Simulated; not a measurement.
# ReS4, PBE: a self-consistent calculation at fixed positions

Program: an electronic-structure code (development build), plane waves with its own PAW datasets. The system is an isolated atom, molecule or cluster in a periodic box.

## Input

Lengths are in Å, energies in eV and positions fractional. Keys for the starting density, mixing and convergence are left out.

```yaml
crystal:
  lattice:
    - [13.103153, 0.0, 0.0]
    - [0.0, 13.103153, 0.0]
    - [0.0, 0.0, 13.103153]
  atoms:
    - { symbol: Re, position: [0.5, 0.5, 0.5] }
    - { symbol: S, position: [0.590269366, 0.590269366, 0.590269366] }
    - { symbol: S, position: [0.590269366, 0.409730634, 0.409730634] }
    - { symbol: S, position: [0.409730634, 0.590269366, 0.409730634] }
    - { symbol: S, position: [0.409730634, 0.409730634, 0.590269366] }
kpoints:
  mp_grid: { grid: [1, 1, 1], shift: [0.0, 0.0, 0.0] }
magnetization:
  spin_polarized: false
scf:
  occupations: { method: fermi_dirac }
  lower_state_search: "off"
hamiltonian:
  pseudopotentials: { kind: paw }
  xc: pbe
basis:
  ecutwfc: 420
```

## Result

- Free energy: -14475.2404 eV per cell, -2895.0481 eV per atom (its zero depends on the PAW datasets)
- Energy extrapolated to zero smearing: -14475.1053 eV per cell
- Valence electrons: 39
- k-points at the start of the run: 1
- Spin: not polarised

Electrons near each atom are the smooth valence density's integral over a sphere (radii in Å: Re 1.40, S 1.32). The spheres may overlap, only waves up to 11 Å⁻¹ are summed, and the values aren't ionic charges.

| Atom | Electrons |
|---|---|
| Re 1 | 14.78 |
| S 2 | 5.48 |
| S 3 | 5.48 |
| S 4 | 5.48 |
| S 5 | 5.48 |

Long-wave Fourier components of the smooth valence density, as its integral over the cell times exp(-iG·r), in electrons:

| h k l | d, Å | Re | Im |
|---|---|---|---|
| 0 0 1 | 13.103 | -33.8 | 0.00 |
| 0 1 0 | 13.103 | -33.8 | 0.00 |
| 1 0 0 | 13.103 | -33.8 | 0.00 |
| 0 1 1 | 9.265 | 29.5 | 0.00 |
| 0 1 -1 | 9.265 | 29.5 | 0.00 |
| 1 0 1 | 9.265 | 29.5 | 0.00 |
| 1 0 -1 | 9.265 | 29.5 | 0.00 |
| 1 1 0 | 9.265 | 29.5 | 0.00 |
| 1 -1 0 | 9.265 | 29.5 | 0.00 |
| 1 1 1 | 7.565 | -26.0 | -3.23 |
| 1 1 -1 | 7.565 | -26.0 | 3.23 |
| 1 -1 1 | 7.565 | -26.0 | 3.23 |
| 1 -1 -1 | 7.565 | -26.0 | -3.23 |
| 0 0 2 | 6.552 | 21.4 | 0.00 |

This state isn't known to be the ground state.
